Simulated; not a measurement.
# PtAlO5, r2SCAN with spin-orbit coupling: a self-consistent calculation at fixed positions

Program: an electronic-structure code (development build), plane waves with its own PAW datasets. The cell is a known structure type with other elements put in, then strained and with its atoms displaced. It was generated, and needn't be a real material.

## Input

Lengths are in Å, energies in eV and positions fractional. Keys for the starting density, mixing and convergence are left out.

```yaml
crystal:
  lattice:
    - [0.001841, -0.003331, 3.401182]
    - [3.537912, -2.966916, 1.705417]
    - [3.535385, 2.966094, -1.701573]
  atoms:
    - { symbol: Pt, position: [0.021905, 0.960915, 0.995985] }
    - { symbol: Al, position: [0.979639, 0.472969, 0.509085] }
    - { symbol: O, position: [0.03648, 0.685846, 0.716485] }
    - { symbol: O, position: [0.958297, 0.237155, 0.259023] }
    - { symbol: O, position: [0.461184, 0.538708, 0.467204] }
    - { symbol: O, position: [0.694178, 0.810187, 0.18892] }
    - { symbol: O, position: [0.24552, 0.238969, 0.776988] }
kpoints:
  mp_grid: { grid: [6, 4, 4], shift: [0.5, 0.0, 0.5] }
magnetization:
  noncollinear: true
  spin_orbit: true
scf:
  occupations: { method: gaussian, width: 0.0195 }
hamiltonian:
  pseudopotentials: { kind: paw_fr }
  xc: r2scan
basis:
  ecutwfc: 500
```

## Result

- Free energy: -15883.5500 eV per cell, -2269.0786 eV per atom (its zero depends on the PAW datasets)
- Energy extrapolated to zero smearing: -15883.5495 eV per cell
- Valence electrons: 51
- k-points at the start of the run: 48
- Spin: spinor wavefunctions, with every site's spin moment under 0.01 μB

Electrons near each atom are the smooth valence density's integral over a sphere (radii in Å: Pt 1.40, Al 1.40, O 0.95). The spheres may overlap, only waves up to 11 Å⁻¹ are summed, and the values aren't ionic charges.

| Atom | Electrons |
|---|---|
| Pt 1 | 17.18 |
| Al 2 | 8.19 |
| O 3 | 5.75 |
| O 4 | 5.68 |
| O 5 | 5.74 |
| O 6 | 5.69 |
| O 7 | 5.75 |

Long-wave Fourier components of the smooth valence density, as its integral over the cell times exp(-iG·r), in electrons:

| h k l | d, Å | Re | Im |
|---|---|---|---|
| 0 1 0 | 4.545 | 7.53 | 3.56 |
| 0 0 1 | 4.544 | 8.67 | -0.47 |
| 0 1 1 | 3.537 | 18.1 | -0.24 |
| 1 1 0 | 3.067 | 6.46 | 0.86 |
| 1 0 -1 | 3.064 | 2.43 | -2.26 |
| 0 1 -1 | 2.965 | 15.8 | 3.91 |
| 1 1 -1 | 2.953 | 12.0 | 3.72 |
| 1 0 0 | 2.948 | 13.6 | -2.55 |
| 0 2 0 | 2.272 | -1.90 | 0.83 |
| 0 0 2 | 2.272 | -1.43 | -0.56 |
| 1 2 0 | 2.268 | -4.10 | 0.52 |
| 1 0 -2 | 2.265 | -4.47 | 0.16 |
| 1 1 1 | 2.265 | -3.72 | -2.22 |
| 1 -1 -1 | 2.264 | -2.63 | -2.47 |

A later search on this cell and these settings reached a lower state, so the state above isn't the ground state.
